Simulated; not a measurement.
# Bi2Zn2S8Li4, r2SCAN: a self-consistent calculation at fixed positions

Program: an electronic-structure code (development build), plane waves with its own PAW datasets. The cell is a known structure type with other elements put in, at an estimated volume, with no exact symmetry. It was generated, and needn't be a real material.

## Input

Lengths are in Å, energies in eV and positions fractional. Keys for the starting density, mixing and convergence are left out.

```yaml
crystal:
  lattice:
    - [6.51863606, -0.02570114, -0.02460662]
    - [-0.02699111, 6.801104, -0.01209683]
    - [-0.13137429, -0.01412049, 8.23665914]
  atoms:
    - { symbol: Bi, position: [0.799383, 0.344575, 0.029872] }
    - { symbol: Bi, position: [0.332186, 0.671652, 0.547408] }
    - { symbol: Zn, position: [0.341297, 0.180749, 0.761518] }
    - { symbol: Zn, position: [0.817723, 0.840459, 0.254063] }
    - { symbol: S, position: [0.151726, 0.32853, 0.029912] }
    - { symbol: S, position: [0.687443, 0.673435, 0.504006] }
    - { symbol: S, position: [0.67846, 0.157942, 0.772491] }
    - { symbol: S, position: [0.179379, 0.812554, 0.286679] }
    - { symbol: S, position: [0.699399, 0.658124, 0.025199] }
    - { symbol: S, position: [0.212081, 0.357622, 0.525578] }
    - { symbol: S, position: [0.699601, 0.161945, 0.254006] }
    - { symbol: S, position: [0.189682, 0.825419, 0.745889] }
    - { symbol: Li, position: [0.311375, 0.167171, 0.277473] }
    - { symbol: Li, position: [0.784914, 0.818168, 0.783947] }
    - { symbol: Li, position: [0.298494, 0.677805, 0.002521] }
    - { symbol: Li, position: [0.818349, 0.32965, 0.50965] }
kpoints:
  mp_grid: { grid: [3, 3, 3], shift: [0.0, 0.0, 0.5] }
magnetization:
  spin_polarized: false
scf:
  occupations: { method: methfessel_paxton, width: 0.0442 }
  lower_state_search: "off"
hamiltonian:
  pseudopotentials: { kind: paw }
  xc: r2scan
basis:
  ecutwfc: 500
```

## Result

- Free energy: -39548.7970 eV per cell, -2471.7998 eV per atom (its zero depends on the PAW datasets)
- Energy extrapolated to zero smearing: -39548.7964 eV per cell
- Valence electrons: 114
- k-points at the start of the run: 14
- Spin: not polarised

Electrons near each atom are the smooth valence density's integral over a sphere (radii in Å: Bi 1.40, Zn 1.40, S 1.32, Li 1.40). The spheres may overlap, only waves up to 11 Å⁻¹ are summed, and the values aren't ionic charges.

| Atom | Electrons |
|---|---|
| Bi 1 | 13.24 |
| Bi 2 | 13.29 |
| Zn 3 | 11.17 |
| Zn 4 | 11.26 |
| S 5 | 5.44 |
| S 6 | 5.43 |
| S 7 | 5.42 |
| S 8 | 5.34 |
| S 9 | 5.59 |
| S 10 | 5.51 |
| S 11 | 5.50 |
| S 12 | 5.59 |
| Li 13 | 2.64 |
| Li 14 | 2.76 |
| Li 15 | 2.60 |
| Li 16 | 2.62 |

Long-wave Fourier components of the smooth valence density, as its integral over the cell times exp(-iG·r), in electrons:

| h k l | d, Å | Re | Im |
|---|---|---|---|
| 0 0 1 | 8.236 | 0.17 | 0.65 |
| 0 1 0 | 6.801 | -3.69 | 1.04 |
| 1 0 0 | 6.517 | -3.00 | 2.43 |
| 0 1 -1 | 5.253 | -10.4 | -16.4 |
| 0 1 1 | 5.235 | 8.94 | -18.5 |
| 1 0 -1 | 5.160 | -11.3 | 30.0 |
| 1 0 1 | 5.062 | 27.4 | 6.54 |
| 1 -1 0 | 4.724 | -2.75 | 0.21 |
| 1 1 0 | 4.687 | 1.86 | 2.02 |
| 1 -1 -1 | 4.119 | -9.09 | -4.91 |
| 0 0 2 | 4.118 | -1.07 | -7.57 |
| 1 1 -1 | 4.103 | -7.66 | -5.13 |
| 1 -1 1 | 4.077 | 0.80 | -13.1 |
| 1 1 1 | 4.045 | -0.99 | -9.14 |

This state isn't known to be the ground state.
